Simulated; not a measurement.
# K, RPBE: a self-consistent calculation at fixed positions

Program: an electronic-structure code (development build), plane waves with its own PAW datasets. The cell is a known structure type with other elements put in, at an estimated volume. It was generated, and needn't be a real material.

## Input

Lengths are in Å, energies in eV and positions fractional. Keys for the starting density, mixing and convergence are left out.

```yaml
crystal:
  lattice:
    - [-2.331689, 2.331689, 2.331689]
    - [2.331689, -2.331689, 2.331689]
    - [2.331689, 2.331689, -2.331689]
  atoms:
    - { symbol: K, position: [0.0, 0.0, 0.0] }
kpoints:
  mp_grid: { grid: [6, 6, 6], shift: [0.5, 0.5, 0.5] }
magnetization:
  spin_polarized: false
scf:
  occupations: { method: fermi_dirac, width: 0.0521 }
  lower_state_search: "off"
hamiltonian:
  pseudopotentials: { kind: paw }
  xc: rpbe
basis:
  ecutwfc: 420
```

## Result

- Free energy: -1541.8857 eV per cell, -1541.8857 eV per atom (its zero depends on the PAW datasets)
- Energy extrapolated to zero smearing: -1541.8820 eV per cell
- Valence electrons: 9
- k-points at the start of the run: 14
- Spin: not polarised

Electrons near each atom are the smooth valence density's integral over a sphere (radii in Å: K 1.40). The spheres may overlap, only waves up to 11 Å⁻¹ are summed, and the values aren't ionic charges.

| Atom | Electrons |
|---|---|
| K 1 | 7.83 |

Long-wave Fourier components of the smooth valence density, as its integral over the cell times exp(-iG·r), in electrons:

| h k l | d, Å | Re | Im |
|---|---|---|---|
| 0 0 1 | 3.297 | 5.42 | 0.00 |
| 0 1 0 | 3.297 | 5.42 | 0.00 |
| 0 1 -1 | 3.297 | 5.42 | 0.00 |
| 1 0 0 | 3.297 | 5.42 | 0.00 |
| 1 0 -1 | 3.297 | 5.42 | 0.00 |
| 1 -1 0 | 3.297 | 5.42 | 0.00 |
| 1 1 -1 | 2.332 | 3.82 | 0.00 |
| 1 -1 1 | 2.332 | 3.82 | 0.00 |
| 1 -1 -1 | 2.332 | 3.82 | 0.00 |
| 0 1 1 | 1.904 | 2.68 | 0.00 |
| 0 1 -2 | 1.904 | 2.68 | 0.00 |
| 0 2 -1 | 1.904 | 2.68 | 0.00 |
| 1 0 1 | 1.904 | 2.68 | 0.00 |
| 1 0 -2 | 1.904 | 2.68 | 0.00 |

This state isn't known to be the ground state.
